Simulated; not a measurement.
# Ge6P6, PBE: a self-consistent calculation at fixed positions

Program: an electronic-structure code (development build), plane waves with its own PAW datasets. The cell is strained, with displaced atoms. It was generated, and needn't be a real material.

## Input

Lengths are in Å, energies in eV and positions fractional. Keys for the starting density, mixing and convergence are left out.

```yaml
crystal:
  lattice:
    - [-0.006878, 3.728027, 0.006043]
    - [7.824012, -1.878395, 0.001296]
    - [1.839463, -0.018389, -9.307145]
  atoms:
    - { symbol: Ge, position: [0.068075, 0.173921, 0.914145] }
    - { symbol: Ge, position: [0.914246, 0.872038, 0.082314] }
    - { symbol: Ge, position: [0.594588, 0.219527, 0.578533] }
    - { symbol: Ge, position: [0.344181, 0.747469, 0.44007] }
    - { symbol: Ge, position: [0.746604, 0.491087, 0.716171] }
    - { symbol: Ge, position: [0.249843, 0.531622, 0.28645] }
    - { symbol: P, position: [0.665554, 0.306504, 0.30019] }
    - { symbol: P, position: [0.335039, 0.693316, 0.689115] }
    - { symbol: P, position: [0.579606, 0.284456, 0.974216] }
    - { symbol: P, position: [0.291609, 0.664208, 0.03034] }
    - { symbol: P, position: [0.060352, 0.048139, 0.682189] }
    - { symbol: P, position: [0.017484, 0.913745, 0.333054] }
kpoints:
  mp_grid: { grid: [5, 3, 2], shift: [0.5, 0.5, 0.0] }
magnetization:
  spin_polarized: false
scf:
  occupations: { method: fermi_dirac }
  lower_state_search: "off"
hamiltonian:
  pseudopotentials: { kind: paw }
  xc: pbe
basis:
  ecutwfc: 420
```

## Result

- Free energy: -30300.9828 eV per cell, -2525.0819 eV per atom (its zero depends on the PAW datasets)
- Energy extrapolated to zero smearing: -30300.9590 eV per cell
- Valence electrons: 114
- k-points at the start of the run: 16
- Spin: not polarised

Electrons near each atom are the smooth valence density's integral over a sphere (radii in Å: Ge 1.40, P 1.39). The spheres may overlap, only waves up to 11 Å⁻¹ are summed, and the values aren't ionic charges.

| Atom | Electrons |
|---|---|
| Ge 1 | 13.32 |
| Ge 2 | 12.81 |
| Ge 3 | 12.94 |
| Ge 4 | 13.24 |
| Ge 5 | 12.84 |
| Ge 6 | 12.92 |
| P 7 | 4.22 |
| P 8 | 4.44 |
| P 9 | 4.76 |
| P 10 | 4.27 |
| P 11 | 4.40 |
| P 12 | 4.54 |

Long-wave Fourier components of the smooth valence density, as its integral over the cell times exp(-iG·r), in electrons:

| h k l | d, Å | Re | Im |
|---|---|---|---|
| 0 0 1 | 9.308 | -5.26 | 1.62 |
| 0 1 0 | 7.673 | -6.80 | 0.32 |
| 0 1 1 | 6.578 | 32.0 | -3.75 |
| 0 1 -1 | 5.428 | -9.58 | -4.27 |
| 0 0 2 | 4.654 | 2.61 | -1.23 |
| 0 1 2 | 4.372 | 25.4 | -3.93 |
| 0 2 0 | 3.837 | -11.0 | -5.78 |
| 0 2 1 | 3.817 | 17.3 | 2.57 |
| 0 1 -2 | 3.676 | 22.5 | 3.42 |
| 1 -1 0 | 3.625 | -1.09 | -0.20 |
| 1 0 0 | 3.620 | 3.28 | -4.20 |
| 1 -1 -1 | 3.435 | 10.2 | 2.67 |
| 1 0 1 | 3.423 | 7.24 | 1.52 |
| 0 2 -1 | 3.328 | -5.70 | 6.87 |

This state isn't known to be the ground state.
